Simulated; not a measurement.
# TeZn, a composed functional: a self-consistent calculation at fixed positions

Program: an electronic-structure code (development build), plane waves with its own PAW datasets. The cell matches entry 1540181 of the Crystallography Open Database, at 0.989 times its volume per atom.

## Input

Lengths are in Å, energies in eV and positions fractional. Keys for the starting density, mixing and convergence are left out.

```yaml
crystal:
  lattice:
    - [0.0, 3.03323506, 3.03323506]
    - [3.03323506, 0.0, 3.03323506]
    - [3.03323506, 3.03323506, 0.0]
  atoms:
    - { symbol: Te, position: [0.0, 0.0, 0.0] }
    - { symbol: Zn, position: [0.25, 0.25, 0.25] }
kpoints:
  mp_grid: { grid: [5, 5, 5], shift: [0.0, 0.0, 0.0] }
magnetization:
  spin_polarized: false
scf:
  occupations: { method: fermi_dirac }
  lower_state_search: "off"
hamiltonian:
  pseudopotentials: { kind: paw }
  xc:
    exchange: { pbe: { weight: 1.0, kappa: 1.287, mu: 0.2211 } }
    correlation: lyp
basis:
  ecutwfc: 420
```

## Result

- Free energy: -10309.2357 eV per cell, -5154.6179 eV per atom (its zero depends on the PAW datasets)
- Energy extrapolated to zero smearing: -10309.2357 eV per cell
- Valence electrons: 28
- k-points at the start of the run: 10
- Spin: not polarised

Electrons near each atom are the smooth valence density's integral over a sphere (radii in Å: Te 1.40, Zn 1.40). The spheres may overlap, only waves up to 11 Å⁻¹ are summed, and the values aren't ionic charges.

| Atom | Electrons |
|---|---|
| Te 1 | 14.31 |
| Zn 2 | 11.29 |

Long-wave Fourier components of the smooth valence density, as its integral over the cell times exp(-iG·r), in electrons:

| h k l | d, Å | Re | Im |
|---|---|---|---|
| 0 0 1 | 3.502 | 10.7 | -9.10 |
| 0 1 0 | 3.502 | 10.7 | -9.10 |
| 1 0 0 | 3.502 | 10.7 | -9.10 |
| 1 1 1 | 3.502 | 10.7 | 9.10 |
| 0 1 1 | 3.033 | 1.04 | 0.00 |
| 1 0 1 | 3.033 | 1.04 | 0.00 |
| 1 1 0 | 3.033 | 1.04 | 0.00 |
| 0 1 -1 | 2.145 | 13.3 | 0.00 |
| 1 0 -1 | 2.145 | 13.3 | 0.00 |
| 1 1 2 | 2.145 | 13.3 | 0.00 |
| 1 -1 0 | 2.145 | 13.3 | 0.00 |
| 1 2 1 | 2.145 | 13.3 | 0.00 |
| 2 1 1 | 2.145 | 13.3 | 0.00 |
| 0 1 2 | 1.829 | 5.22 | 5.87 |

This state isn't known to be the ground state.
